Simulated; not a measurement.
# As2Li2O6, PBE: a self-consistent calculation at fixed positions

Program: an electronic-structure code (development build), plane waves with its own PAW datasets. The cell matches entry 1529820 of the Crystallography Open Database, at 1.006 times its volume per atom. It carries a charge of -1 e.

## Input

Lengths are in Å, energies in eV and positions fractional. Keys for the starting density, mixing and convergence are left out.

```yaml
crystal:
  lattice:
    - [2.408638, 4.171883, 0.0]
    - [-2.408638, 4.171883, 0.0]
    - [0.0, -2.781255, 4.745808]
  atoms:
    - { symbol: As, position: [0.3386, 0.3386, 0.0158], spin: 0.1 }
    - { symbol: As, position: [0.6614, 0.6614, 0.9842], spin: 0.1 }
    - { symbol: Li, position: [0.139, 0.139, 0.417], spin: 0.1 }
    - { symbol: Li, position: [0.861, 0.861, 0.583], spin: 0.1 }
    - { symbol: O, position: [0.2987, 0.5477, 0.7821], spin: 0.1 }
    - { symbol: O, position: [0.9357, 0.2987, 0.7821], spin: 0.1 }
    - { symbol: O, position: [0.5477, 0.9357, 0.7821], spin: 0.1 }
    - { symbol: O, position: [0.7013, 0.4523, 0.2179], spin: 0.1 }
    - { symbol: O, position: [0.0643, 0.7013, 0.2179], spin: 0.1 }
    - { symbol: O, position: [0.4523, 0.0643, 0.2179], spin: 0.1 }
kpoints:
  mp_grid: { grid: [5, 5, 4], shift: [0.5, 0.5, 0.0] }
magnetization:
  spin_polarized: true
scf:
  occupations: { method: fermi_dirac, width: 0.0861 }
hamiltonian:
  pseudopotentials: { kind: paw }
  xc: pbe
basis:
  ecutwfc: 420
total_charge: -1.0
```

## Result

- Free energy: -13515.0588 eV per cell, -1351.5059 eV per atom (its zero depends on the PAW datasets)
- Energy extrapolated to zero smearing: -13515.0187 eV per cell
- Valence electrons: 73
- k-points at the start of the run: 51
- Spin: collinear, with every site's spin moment under 0.01 μB

Electrons near each atom are the smooth valence density's integral over a sphere (radii in Å: As 1.40, Li 1.40, O 0.95). The spheres may overlap, only waves up to 11 Å⁻¹ are summed, and the values aren't ionic charges.

| Atom | Electrons |
|---|---|
| As 1 | 16.45 |
| As 2 | 16.45 |
| Li 3 | 3.26 |
| Li 4 | 3.26 |
| O 5 | 5.87 |
| O 6 | 5.87 |
| O 7 | 5.87 |
| O 8 | 5.87 |
| O 9 | 5.87 |
| O 10 | 5.87 |

Long-wave Fourier components of the smooth valence density, as the integral over the cell of the density times exp(-iG·r), in electrons:

| h k l | d, Å | Re | Im |
|---|---|---|---|
| 0 0 1 | 4.746 | 26.8 | 0.00 |
| 1 0 0 | 4.003 | -12.8 | 0.00 |
| 0 1 0 | 4.003 | -12.8 | 0.00 |
| 1 1 -1 | 4.003 | -12.8 | 0.00 |
| 1 0 -1 | 3.599 | -13.5 | 0.00 |
| 1 1 0 | 3.599 | -13.5 | 0.00 |
| 0 1 -1 | 3.599 | -13.5 | 0.00 |
| 1 0 1 | 2.708 | -12.9 | 0.00 |
| 0 1 1 | 2.708 | -12.9 | 0.00 |
| 1 1 -2 | 2.708 | -12.9 | 0.00 |
| 1 -1 0 | 2.409 | 9.49 | 0.00 |
| 2 1 -1 | 2.409 | 9.49 | 0.00 |
| 1 2 -1 | 2.409 | 9.49 | 0.00 |
| 0 0 2 | 2.373 | -2.52 | 0.00 |

This state isn't known to be the ground state.
